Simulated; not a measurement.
# O6BiYBa2, PBEsol: a self-consistent calculation at fixed positions

Program: an electronic-structure code (development build), plane waves with its own PAW datasets. The cell is a known structure type with other elements put in, then strained and with its atoms displaced. It was generated, and needn't be a real material.

## Input

Lengths are in Å, energies in eV and positions fractional. Keys for the starting density, mixing and convergence are left out.

```yaml
crystal:
  lattice:
    - [-0.03034, 6.18616, -0.003445]
    - [6.073918, -0.03034, -0.015763]
    - [3.032968, 3.080353, -4.378825]
  atoms:
    - { symbol: O, position: [0.288023, 0.259676, 0.974764] }
    - { symbol: O, position: [0.250507, 0.727907, 0.996324] }
    - { symbol: O, position: [0.742592, 0.763056, 0.979765] }
    - { symbol: O, position: [0.751648, 0.264662, 0.006337] }
    - { symbol: Bi, position: [0.505581, 0.481884, 0.998072] }
    - { symbol: O, position: [0.280235, 0.256617, 0.460371] }
    - { symbol: O, position: [0.740884, 0.734052, 0.535625] }
    - { symbol: "Y", position: [0.000938, 0.001351, 0.001496] }
    - { symbol: Ba, position: [0.77684, 0.253697, 0.487375] }
    - { symbol: Ba, position: [0.243414, 0.758856, 0.504118] }
kpoints:
  mp_grid: { grid: [4, 4, 4], shift: [0.5, 0.0, 0.5] }
magnetization:
  spin_polarized: false
scf:
  occupations: { method: cold, width: 0.0198 }
  lower_state_search: "off"
hamiltonian:
  pseudopotentials: { kind: paw }
  xc: pbesol
basis:
  ecutwfc: 420
```

## Result

- Free energy: -31136.4112 eV per cell, -3113.6411 eV per atom (its zero depends on the PAW datasets)
- Energy extrapolated to zero smearing: -31136.4112 eV per cell
- Valence electrons: 82
- k-points at the start of the run: 32
- Spin: not polarised

Electrons near each atom are the smooth valence density's integral over a sphere (radii in Å: O 0.95, Bi 1.40, Y 1.40, Ba 1.40). The spheres may overlap, only waves up to 11 Å⁻¹ are summed, and the values aren't ionic charges.

| Atom | Electrons |
|---|---|
| O 1 | 5.69 |
| O 2 | 5.60 |
| O 3 | 5.62 |
| O 4 | 5.68 |
| Bi 5 | 13.40 |
| O 6 | 5.65 |
| O 7 | 5.66 |
| Y 8 | 9.02 |
| Ba 9 | 7.32 |
| Ba 10 | 7.32 |

Long-wave Fourier components of the smooth valence density, as the integral over the cell of the density times exp(-iG·r), in electrons:

| h k l | d, Å | Re | Im |
|---|---|---|---|
| 1 0 1 | 5.052 | -6.30 | 0.15 |
| 1 0 0 | 5.046 | -4.90 | 0.51 |
| 0 1 1 | 4.999 | -7.31 | -1.55 |
| 0 1 0 | 4.975 | -5.00 | -1.33 |
| 0 0 1 | 4.369 | 17.4 | 1.06 |
| 1 -1 0 | 4.356 | 16.9 | -2.22 |
| 1 1 1 | 4.313 | 17.0 | 1.73 |
| 2 0 1 | 3.093 | 11.5 | -1.75 |
| 1 -1 -1 | 3.089 | 11.4 | -1.93 |
| 1 -1 1 | 3.080 | 11.3 | 1.09 |
| 1 1 2 | 3.076 | 11.5 | -0.71 |
| 1 1 0 | 3.062 | 11.4 | 1.84 |
| 0 2 1 | 3.037 | 11.0 | 1.67 |
| 2 -1 0 | 2.639 | -6.23 | 1.79 |

This state isn't known to be the ground state.
